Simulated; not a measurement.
# Ag3Sm3Ge3, PBE: a self-consistent calculation at fixed positions

Program: an electronic-structure code (development build), plane waves with its own PAW datasets. The cell is a known structure type with other elements put in, then strained and with its atoms displaced. It was generated, and needn't be a real material.

## Input

Lengths are in Å, energies in eV and positions fractional. Keys for the starting density, mixing and convergence are left out.

```yaml
crystal:
  lattice:
    - [7.342694, 0.155087, -0.002587]
    - [-3.537038, 6.199243, 0.071224]
    - [-0.001497, 0.046735, 3.931072]
  atoms:
    - { symbol: Ag, position: [0.005924, 0.006951, 0.989773] }
    - { symbol: Sm, position: [0.585967, 0.998602, 0.007941] }
    - { symbol: Sm, position: [0.411136, 0.412371, 0.004357] }
    - { symbol: Sm, position: [0.997873, 0.593963, 0.994914] }
    - { symbol: Ge, position: [0.248111, 0.00113, 0.495522] }
    - { symbol: Ge, position: [0.754879, 0.758836, 0.497623] }
    - { symbol: Ge, position: [0.996242, 0.245454, 0.497832] }
    - { symbol: Ag, position: [0.328605, 0.66483, 0.48813] }
    - { symbol: Ag, position: [0.664421, 0.33762, 0.499314] }
kpoints:
  mp_grid: { grid: [3, 3, 5], shift: [0.5, 0.0, 0.0] }
magnetization:
  spin_polarized: false
scf:
  occupations: { method: fermi_dirac }
  lower_state_search: "off"
hamiltonian:
  pseudopotentials: { kind: paw }
  xc: pbe
basis:
  ecutwfc: 420
```

## Result

- Free energy: -60379.6901 eV per cell, -6708.8545 eV per atom (its zero depends on the PAW datasets)
- Energy extrapolated to zero smearing: -60378.5180 eV per cell
- Valence electrons: 147
- k-points at the start of the run: 23
- Spin: not polarised

Electrons near each atom are the smooth valence density's integral over a sphere (radii in Å: Ag 1.40, Sm 1.40, Ge 1.40). The spheres may overlap, only waves up to 11 Å⁻¹ are summed, and the values aren't ionic charges.

| Atom | Electrons |
|---|---|
| Ag 1 | 18.39 |
| Sm 2 | 13.81 |
| Sm 3 | 13.83 |
| Sm 4 | 13.81 |
| Ge 5 | 12.98 |
| Ge 6 | 12.95 |
| Ge 7 | 12.97 |
| Ag 8 | 18.30 |
| Ag 9 | 18.30 |

Long-wave Fourier components of the smooth valence density, as its integral over the cell times exp(-iG·r), in electrons:

| h k l | d, Å | Re | Im |
|---|---|---|---|
| 1 0 0 | 6.454 | 3.85 | -0.74 |
| 0 1 0 | 6.271 | 3.90 | -0.13 |
| 1 -1 0 | 6.219 | 4.16 | -0.59 |
| 0 0 1 | 3.930 | -15.5 | -1.35 |
| 1 1 0 | 3.701 | 19.9 | -1.20 |
| 2 -1 0 | 3.669 | 19.6 | 1.58 |
| 1 -2 0 | 3.568 | 19.2 | 0.84 |
| 1 0 1 | 3.373 | 8.65 | 1.68 |
| 0 1 1 | 3.365 | 10.4 | 0.43 |
| 1 -1 -1 | 3.342 | 8.74 | -1.27 |
| 1 0 -1 | 3.341 | 10.3 | -2.69 |
| 1 -1 1 | 3.304 | 10.9 | 1.03 |
| 0 1 -1 | 3.296 | 9.23 | -0.78 |
| 2 0 0 | 3.227 | 7.15 | -0.33 |

This state isn't known to be the ground state.
